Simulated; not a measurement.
# Sr4Tl2, PBE: a self-consistent calculation at fixed positions

Program: an electronic-structure code (development build), plane waves with its own PAW datasets. The cell is a known structure type with other elements put in, then strained and with its atoms displaced. It was generated, and needn't be a real material.

## Input

Lengths are in Å, energies in eV and positions fractional. Keys for the starting density, mixing and convergence are left out.

```yaml
crystal:
  lattice:
    - [0.070771, 4.869332, -0.01372]
    - [4.868145, 0.070771, -0.017445]
    - [2.499808, 2.493921, -8.4539]
  atoms:
    - { symbol: Sr, position: [0.530605, 0.991651, 0.983277] }
    - { symbol: Sr, position: [0.000117, 0.527058, 0.987352] }
    - { symbol: Sr, position: [0.350287, 0.355671, 0.329821] }
    - { symbol: Sr, position: [0.670088, 0.649874, 0.655147] }
    - { symbol: Tl, position: [0.142234, 0.122643, 0.716003] }
    - { symbol: Tl, position: [0.851459, 0.858537, 0.260519] }
kpoints:
  mp_grid: { grid: [4, 4, 2], shift: [0.0, 0.0, 0.0] }
magnetization:
  spin_polarized: false
scf:
  occupations: { method: fermi_dirac }
  lower_state_search: "off"
hamiltonian:
  pseudopotentials: { kind: paw }
  xc: pbe
basis:
  ecutwfc: 420
```

## Result

- Free energy: -37065.3612 eV per cell, -6177.5602 eV per atom (its zero depends on the PAW datasets)
- Energy extrapolated to zero smearing: -37065.2316 eV per cell
- Valence electrons: 66
- k-points at the start of the run: 20
- Spin: not polarised

Electrons near each atom are the smooth valence density's integral over a sphere (radii in Å: Sr 1.40, Tl 1.40). The spheres may overlap, only waves up to 11 Å⁻¹ are summed, and the values aren't ionic charges.

| Atom | Electrons |
|---|---|
| Sr 1 | 8.17 |
| Sr 2 | 8.17 |
| Sr 3 | 8.04 |
| Sr 4 | 8.04 |
| Tl 5 | 11.43 |
| Tl 6 | 11.41 |

Long-wave Fourier components of the smooth valence density, as its integral over the cell times exp(-iG·r), in electrons:

| h k l | d, Å | Re | Im |
|---|---|---|---|
| 0 0 1 | 8.438 | 5.09 | 0.95 |
| 0 1 1 | 4.685 | 7.38 | 3.24 |
| 1 0 1 | 4.684 | 7.73 | 2.54 |
| 1 0 0 | 4.670 | 4.87 | 2.03 |
| 0 1 0 | 4.667 | 5.18 | 2.46 |
| 0 0 2 | 4.219 | -10.9 | -0.85 |
| 0 1 2 | 3.693 | -3.07 | -0.54 |
| 1 0 2 | 3.691 | -2.12 | -1.11 |
| 1 0 -1 | 3.671 | -3.07 | 0.73 |
| 0 1 -1 | 3.668 | -2.41 | 0.58 |
| 1 1 1 | 3.493 | 15.6 | 2.75 |
| 1 -1 0 | 3.393 | 15.7 | -0.71 |
| 1 1 2 | 3.237 | -18.2 | -0.72 |
| 1 1 0 | 3.217 | -15.7 | 1.61 |

This state isn't known to be the ground state.
